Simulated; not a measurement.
# Ni2F6, r2SCAN: a self-consistent calculation at fixed positions

Program: an electronic-structure code (development build), plane waves with its own PAW datasets. The cell is a known structure type with other elements put in, at an estimated volume. It was generated, and needn't be a real material.

## Input

Lengths are in Å, energies in eV and positions fractional. Keys for the starting density, mixing and convergence are left out.

```yaml
crystal:
  lattice:
    - [4.81690829, 0.0, 0.0]
    - [-2.40845415, 4.1715703, 0.0]
    - [-2.40845415, 1.39052343, 4.325398]
  atoms:
    - { symbol: Ni, position: [0.0, 0.0, 0.0] }
    - { symbol: Ni, position: [0.5, 0.5, 0.5] }
    - { symbol: F, position: [0.8771, 0.75, 0.75] }
    - { symbol: F, position: [0.25, 0.3771, 0.75] }
    - { symbol: F, position: [0.6229, 0.1229, 0.75] }
    - { symbol: F, position: [0.1229, 0.25, 0.25] }
    - { symbol: F, position: [0.75, 0.6229, 0.25] }
    - { symbol: F, position: [0.3771, 0.8771, 0.25] }
kpoints:
  mp_grid: { grid: [5, 5, 4], shift: [0.5, 0.5, 0.5] }
magnetization:
  spin_polarized: true
scf:
  occupations: { method: fermi_dirac }
hamiltonian:
  pseudopotentials: { kind: paw }
  xc: r2scan
basis:
  ecutwfc: 500
```

## Result

- Free energy: -16547.2596 eV per cell, -2068.4074 eV per atom (its zero depends on the PAW datasets)
- Energy extrapolated to zero smearing: -16547.2359 eV per cell
- Valence electrons: 78
- k-points at the start of the run: 30
- Spin: collinear
- Total spin moment of the cell: about 2.0 μB

Electrons near each atom are the smooth valence density's integral over a sphere (radii in Å: Ni 1.38, F 0.96). The spheres may overlap, only waves up to 11 Å⁻¹ are summed, and the values aren't ionic charges. The spin moments are the program's own, from other spheres that don't overlap.

| Atom | Electrons | Spin moment, μB |
|---|---|---|
| Ni 1 | 18.56 | 0.94 |
| Ni 2 | 18.56 | 0.94 |
| F 3 | 6.73 | 0.01 |
| F 4 | 6.73 | 0.01 |
| F 5 | 6.73 | 0.01 |
| F 6 | 6.73 | 0.01 |
| F 7 | 6.73 | 0.01 |
| F 8 | 6.73 | 0.01 |

Long-wave Fourier components of the smooth valence density, as its integral over the cell times exp(-iG·r), in electrons:

| h k l | d, Å | Re | Im |
|---|---|---|---|
| 1 -1 0 | 3.509 | 32.8 | 0.00 |
| 0 1 1 | 3.509 | 32.8 | 0.00 |
| 1 0 -1 | 3.509 | 32.8 | 0.00 |
| 1 0 1 | 2.561 | 20.6 | 0.00 |
| 1 -1 -2 | 2.561 | 20.6 | 0.00 |
| 0 1 -1 | 2.561 | 20.6 | 0.00 |
| 2 -1 -1 | 2.409 | 10.3 | 0.00 |
| 1 1 0 | 2.409 | 10.3 | 0.00 |
| 1 -2 -1 | 2.409 | 10.3 | 0.00 |
| 0 0 2 | 2.163 | -3.71 | 0.00 |
| 1 -2 -2 | 2.104 | 20.4 | 0.00 |
| 2 -1 0 | 2.104 | 20.4 | 0.00 |
| 2 -1 -2 | 2.104 | -20.4 | 0.00 |
| 1 1 1 | 2.104 | -20.4 | 0.00 |

This state isn't known to be the ground state.
